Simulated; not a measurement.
# Bi2Fe2O6, revPBE: a self-consistent calculation at fixed positions

Program: an electronic-structure code (development build), plane waves with its own PAW datasets. The cell matches entry 7233675 of the Crystallography Open Database, at 0.987 times its volume per atom.

## Input

Lengths are in Å, energies in eV and positions fractional. Keys for the starting density, mixing and convergence are left out.

```yaml
crystal:
  lattice:
    - [2.77895395, 1.60443673, 4.60597743]
    - [-2.77895395, 1.60443673, 4.60597743]
    - [0.0, -3.2088635, 4.60597743]
  atoms:
    - { symbol: Bi, position: [0.0, 0.0, 0.0] }
    - { symbol: Bi, position: [0.5, 0.5, 0.5] }
    - { symbol: Fe, position: [0.22109, 0.22109, 0.22109] }
    - { symbol: Fe, position: [0.72109, 0.72109, 0.72109] }
    - { symbol: O, position: [0.3983, 0.52383, 0.93489] }
    - { symbol: O, position: [0.93489, 0.3983, 0.52383] }
    - { symbol: O, position: [0.52383, 0.93489, 0.3983] }
    - { symbol: O, position: [0.43489, 0.02383, 0.8983] }
    - { symbol: O, position: [0.02383, 0.8983, 0.43489] }
    - { symbol: O, position: [0.8983, 0.43489, 0.02383] }
kpoints:
  mp_grid: { grid: [4, 4, 4], shift: [0.0, 0.0, 0.0] }
magnetization:
  spin_polarized: false
scf:
  occupations: { method: methfessel_paxton, width: 0.0173 }
  lower_state_search: "off"
hamiltonian:
  pseudopotentials: { kind: paw }
  xc: revpbe
basis:
  ecutwfc: 420
```

## Result

- Free energy: -37190.4438 eV per cell, -3719.0444 eV per atom (its zero depends on the PAW datasets)
- Energy extrapolated to zero smearing: -37190.4436 eV per cell
- Valence electrons: 98
- k-points at the start of the run: 13
- Spin: not polarised

Electrons near each atom are the smooth valence density's integral over a sphere (radii in Å: Bi 1.40, Fe 1.40, O 0.95). The spheres may overlap, only waves up to 11 Å⁻¹ are summed, and the values aren't ionic charges.

| Atom | Electrons |
|---|---|
| Bi 1 | 12.66 |
| Bi 2 | 12.66 |
| Fe 3 | 16.17 |
| Fe 4 | 16.17 |
| O 5 | 5.65 |
| O 6 | 5.65 |
| O 7 | 5.65 |
| O 8 | 5.65 |
| O 9 | 5.65 |
| O 10 | 5.65 |

Long-wave Fourier components of the smooth valence density, as its integral over the cell times exp(-iG·r), in electrons:

| h k l | d, Å | Re | Im |
|---|---|---|---|
| 0 1 1 | 3.949 | -10.2 | -15.7 |
| 1 0 1 | 3.949 | -10.2 | -15.7 |
| 1 1 0 | 3.949 | -10.2 | -15.7 |
| 1 1 2 | 2.807 | 26.6 | 8.46 |
| 1 2 1 | 2.807 | 26.6 | 8.46 |
| 2 1 1 | 2.807 | 26.6 | 8.46 |
| 0 1 -1 | 2.779 | 26.6 | 0.00 |
| 1 0 -1 | 2.779 | 26.6 | 0.00 |
| 1 -1 0 | 2.779 | 26.6 | 0.00 |
| 0 1 2 | 2.379 | -8.57 | 6.75 |
| 1 0 2 | 2.379 | 8.57 | -6.75 |
| 1 2 0 | 2.379 | -8.57 | 6.75 |
| 2 1 0 | 2.379 | 8.57 | -6.75 |
| 0 2 1 | 2.379 | 8.57 | -6.75 |

This state isn't known to be the ground state.
